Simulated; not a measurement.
# CsHf, a composed functional: a self-consistent calculation at fixed positions

Program: an electronic-structure code (development build), plane waves with its own PAW datasets. The cell is a known structure type with other elements put in, at an estimated volume. It was generated, and needn't be a real material.

## Input

Lengths are in Å, energies in eV and positions fractional. Keys for the starting density, mixing and convergence are left out.

```yaml
crystal:
  lattice:
    - [3.969968, 0.0, 0.0]
    - [0.0, 3.969968, 0.0]
    - [0.0, 0.0, 3.969968]
  atoms:
    - { symbol: Cs, position: [0.0, 0.0, 0.0] }
    - { symbol: Hf, position: [0.5, 0.5, 0.5] }
kpoints:
  mp_grid: { grid: [5, 5, 5], shift: [0.0, 0.0, 0.0] }
magnetization:
  spin_polarized: false
scf:
  occupations: { method: fermi_dirac }
  lower_state_search: "off"
hamiltonian:
  pseudopotentials: { kind: paw }
  xc:
    exchange: { pbe: { weight: 1.0, kappa: 0.923, mu: 0.1064 } }
    correlation: pbesol
basis:
  ecutwfc: 420
```

## Result

- Free energy: -21138.4946 eV per cell, -10569.2473 eV per atom (its zero depends on the PAW datasets)
- Energy extrapolated to zero smearing: -21138.4308 eV per cell
- Valence electrons: 35
- k-points at the start of the run: 10
- Spin: not polarised

Electrons near each atom are the smooth valence density's integral over a sphere (radii in Å: Cs 1.40, Hf 1.40). The spheres may overlap, only waves up to 11 Å⁻¹ are summed, and the values aren't ionic charges.

| Atom | Electrons |
|---|---|
| Cs 1 | 6.74 |
| Hf 2 | 23.74 |

Long-wave Fourier components of the smooth valence density, as its integral over the cell times exp(-iG·r), in electrons:

| h k l | d, Å | Re | Im |
|---|---|---|---|
| 0 0 1 | 3.970 | -15.6 | 0.00 |
| 0 1 0 | 3.970 | -15.6 | 0.00 |
| 1 0 0 | 3.970 | -15.6 | 0.00 |
| 0 1 1 | 2.807 | 19.0 | 0.00 |
| 0 1 -1 | 2.807 | 19.0 | 0.00 |
| 1 0 1 | 2.807 | 19.0 | 0.00 |
| 1 0 -1 | 2.807 | 19.0 | 0.00 |
| 1 1 0 | 2.807 | 19.0 | 0.00 |
| 1 -1 0 | 2.807 | 19.0 | 0.00 |
| 1 1 1 | 2.292 | -12.6 | 0.00 |
| 1 1 -1 | 2.292 | -12.6 | 0.00 |
| 1 -1 1 | 2.292 | -12.6 | 0.00 |
| 1 -1 -1 | 2.292 | -12.6 | 0.00 |
| 0 0 2 | 1.985 | 12.8 | 0.00 |

This state isn't known to be the ground state.
